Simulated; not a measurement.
# Zr4C2S2, r2SCAN: a self-consistent calculation at fixed positions

Program: an electronic-structure code (development build), plane waves with its own PAW datasets. The cell matches entry 9008972 of the Crystallography Open Database, at 1.022 times its volume per atom.

## Input

Lengths are in Å, energies in eV and positions fractional. Keys for the starting density, mixing and convergence are left out.

```yaml
crystal:
  lattice:
    - [1.710573, 2.962796, 0.0]
    - [-1.710573, 2.962796, 0.0]
    - [0.0, 0.0, 12.199667]
  atoms:
    - { symbol: Zr, position: [0.33333, 0.33334, 0.099] }
    - { symbol: Zr, position: [0.66666, 0.66667, 0.599] }
    - { symbol: Zr, position: [0.33333, 0.33334, 0.401] }
    - { symbol: Zr, position: [0.66667, 0.66667, 0.901] }
    - { symbol: C, position: [0.0, 0.0, 0.0] }
    - { symbol: C, position: [0.0, 0.0, 0.5] }
    - { symbol: S, position: [0.66667, 0.66666, 0.25] }
    - { symbol: S, position: [0.33334, 0.33333, 0.75] }
kpoints:
  mp_grid: { grid: [6, 6, 2], shift: [0.0, 0.0, 0.0] }
magnetization:
  spin_polarized: false
scf:
  occupations: { method: cold, width: 0.0107 }
  lower_state_search: "off"
hamiltonian:
  pseudopotentials: { kind: paw }
  xc: r2scan
basis:
  ecutwfc: 500
```

## Result

- Free energy: -19107.5777 eV per cell, -2388.4472 eV per atom (its zero depends on the PAW datasets)
- Energy extrapolated to zero smearing: -19107.5777 eV per cell
- Valence electrons: 68
- k-points at the start of the run: 14
- Spin: not polarised

Electrons near each atom are the smooth valence density's integral over a sphere (radii in Å: Zr 1.40, C 1.06, S 1.32). The spheres may overlap, only waves up to 11 Å⁻¹ are summed, and the values aren't ionic charges.

| Atom | Electrons |
|---|---|
| Zr 1 | 10.20 |
| Zr 2 | 10.20 |
| Zr 3 | 10.20 |
| Zr 4 | 10.20 |
| C 5 | 3.92 |
| C 6 | 3.92 |
| S 7 | 5.58 |
| S 8 | 5.58 |

Long-wave Fourier components of the smooth valence density, as its integral over the cell times exp(-iG·r), in electrons:

| h k l | d, Å | Re | Im |
|---|---|---|---|
| 0 0 2 | 6.100 | 10.1 | 0.00 |
| 0 0 4 | 3.050 | -8.46 | 0.00 |
| 1 0 0 | 2.963 | -9.37 | 0.00 |
| 0 1 0 | 2.963 | -9.37 | 0.00 |
| 1 1 0 | 2.963 | -9.37 | 0.00 |
| 1 0 1 | 2.879 | -7.06 | 0.00 |
| 1 0 -1 | 2.879 | 7.06 | 0.00 |
| 0 1 1 | 2.879 | -7.06 | 0.00 |
| 0 1 -1 | 2.879 | 7.06 | 0.00 |
| 1 1 1 | 2.879 | 7.06 | 0.00 |
| 1 1 -1 | 2.879 | -7.06 | 0.00 |
| 0 1 2 | 2.665 | 3.04 | 0.00 |
| 0 1 -2 | 2.665 | 3.04 | 0.00 |
| 1 0 2 | 2.665 | 3.04 | 0.00 |

This state isn't known to be the ground state.
